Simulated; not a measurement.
# CsClO4, PBE: a self-consistent calculation at fixed positions

Program: an electronic-structure code (development build), plane waves with its own PAW datasets. The cell matches entry 1010572 of the Crystallography Open Database, at 0.974 times its volume per atom.

## Input

Lengths are in Å, energies in eV and positions fractional. Keys for the starting density, mixing and convergence are left out.

```yaml
crystal:
  lattice:
    - [0.0, 3.945189, 3.945189]
    - [3.945189, 0.0, 3.945189]
    - [3.945189, 3.945189, 0.0]
  atoms:
    - { symbol: Cs, position: [0.5, 0.5, 0.5] }
    - { symbol: Cl, position: [0.0, 0.0, 0.0] }
    - { symbol: O, position: [0.127, 0.127, 0.127] }
    - { symbol: O, position: [0.619, 0.127, 0.127] }
    - { symbol: O, position: [0.127, 0.127, 0.619] }
    - { symbol: O, position: [0.127, 0.619, 0.127] }
kpoints:
  mp_grid: { grid: [4, 4, 4], shift: [0.0, 0.0, 0.0] }
magnetization:
  spin_polarized: false
scf:
  occupations: { method: fermi_dirac }
  lower_state_search: "off"
hamiltonian:
  pseudopotentials: { kind: paw }
  xc: pbe
basis:
  ecutwfc: 420
```

## Result

- Free energy: -9010.2783 eV per cell, -1501.7130 eV per atom (its zero depends on the PAW datasets)
- Energy extrapolated to zero smearing: -9010.2757 eV per cell
- Valence electrons: 40
- k-points at the start of the run: 8
- Spin: not polarised

Electrons near each atom are the smooth valence density's integral over a sphere (radii in Å: Cs 1.40, Cl 1.28, O 0.95). The spheres may overlap, only waves up to 11 Å⁻¹ are summed, and the values aren't ionic charges.

| Atom | Electrons |
|---|---|
| Cs 1 | 6.69 |
| Cl 2 | 7.09 |
| O 3 | 5.46 |
| O 4 | 5.46 |
| O 5 | 5.46 |
| O 6 | 5.46 |

Long-wave Fourier components of the smooth valence density, as its integral over the cell times exp(-iG·r), in electrons:

| h k l | d, Å | Re | Im |
|---|---|---|---|
| 0 0 1 | 4.556 | 6.49 | -7.73 |
| 0 1 0 | 4.556 | 6.49 | -7.73 |
| 1 0 0 | 4.556 | 6.49 | -7.73 |
| 1 1 1 | 4.556 | 6.49 | 7.73 |
| 0 1 1 | 3.945 | 8.40 | 0.00 |
| 1 0 1 | 3.945 | 8.40 | 0.00 |
| 1 1 0 | 3.945 | 8.40 | 0.00 |
| 0 1 -1 | 2.790 | 5.05 | 0.00 |
| 1 0 -1 | 2.790 | 5.05 | 0.00 |
| 1 1 2 | 2.790 | 5.05 | 0.00 |
| 1 2 1 | 2.790 | 5.05 | 0.00 |
| 1 -1 0 | 2.790 | 5.05 | 0.00 |
| 2 1 1 | 2.790 | 5.05 | 0.00 |
| 0 1 2 | 2.379 | -4.73 | -5.16 |

This state isn't known to be the ground state.
